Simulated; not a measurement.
# Pt4Ga6, PBE: a self-consistent calculation at fixed positions

Program: an electronic-structure code (development build), plane waves with its own PAW datasets. The cell is disordered. It was generated, and needn't be a real material.

## Input

Lengths are in Å, energies in eV and positions fractional. Keys for the starting density, mixing and convergence are left out.

```yaml
crystal:
  lattice:
    - [5.890726, -0.181295, -1.254568]
    - [-0.301011, 5.326376, 0.242557]
    - [0.808432, -0.221315, 5.273207]
  atoms:
    - { symbol: Pt, position: [0.796231, 0.786676, 0.169211] }
    - { symbol: Pt, position: [0.250268, 0.290462, 0.60936] }
    - { symbol: Pt, position: [0.400503, 0.497329, 0.117567] }
    - { symbol: Pt, position: [0.822135, 0.356657, 0.450411] }
    - { symbol: Ga, position: [0.596651, 0.655171, 0.711431] }
    - { symbol: Ga, position: [0.611003, 0.137921, 0.855109] }
    - { symbol: Ga, position: [0.16657, 0.734135, 0.439075] }
    - { symbol: Ga, position: [0.973784, 0.396401, 0.990547] }
    - { symbol: Ga, position: [0.156347, 0.93369, 0.934103] }
    - { symbol: Ga, position: [0.470707, 0.049587, 0.288942] }
kpoints:
  mp_grid: { grid: [3, 4, 4], shift: [0.5, 0.0, 0.5] }
magnetization:
  spin_polarized: false
scf:
  occupations: { method: fermi_dirac }
  lower_state_search: "off"
hamiltonian:
  pseudopotentials: { kind: paw }
  xc: pbe
basis:
  ecutwfc: 420
```

## Result

- Free energy: -72792.9555 eV per cell, -7279.2955 eV per atom (its zero depends on the PAW datasets)
- Energy extrapolated to zero smearing: -72792.9017 eV per cell
- Valence electrons: 150
- k-points at the start of the run: 24
- Spin: not polarised

Electrons near each atom are the smooth valence density's integral over a sphere (radii in Å: Pt 1.40, Ga 1.40). The spheres may overlap, only waves up to 11 Å⁻¹ are summed, and the values aren't ionic charges.

| Atom | Electrons |
|---|---|
| Pt 1 | 17.05 |
| Pt 2 | 17.02 |
| Pt 3 | 17.02 |
| Pt 4 | 16.94 |
| Ga 5 | 12.01 |
| Ga 6 | 12.15 |
| Ga 7 | 12.11 |
| Ga 8 | 12.09 |
| Ga 9 | 11.97 |
| Ga 10 | 12.29 |

Long-wave Fourier components of the smooth valence density, as its integral over the cell times exp(-iG·r), in electrons:

| h k l | d, Å | Re | Im |
|---|---|---|---|
| 1 0 0 | 5.989 | -7.51 | -1.55 |
| 0 0 1 | 5.331 | 5.02 | -8.61 |
| 0 1 0 | 5.316 | -13.0 | -5.83 |
| 1 -1 0 | 4.178 | -1.99 | -5.24 |
| 1 0 -1 | 4.100 | -7.00 | 6.13 |
| 1 0 1 | 3.873 | 3.73 | 2.98 |
| 1 1 0 | 3.800 | -8.21 | 0.26 |
| 0 1 -1 | 3.784 | -6.74 | 7.22 |
| 0 1 1 | 3.745 | 19.5 | 8.06 |
| 1 -1 -1 | 3.340 | 13.6 | -3.09 |
| 1 -1 1 | 3.239 | 6.94 | 10.2 |
| 1 1 -1 | 3.160 | -10.0 | 3.89 |
| 1 1 1 | 3.033 | 13.2 | 9.05 |
| 2 0 0 | 2.994 | -9.47 | -2.48 |

This state isn't known to be the ground state.
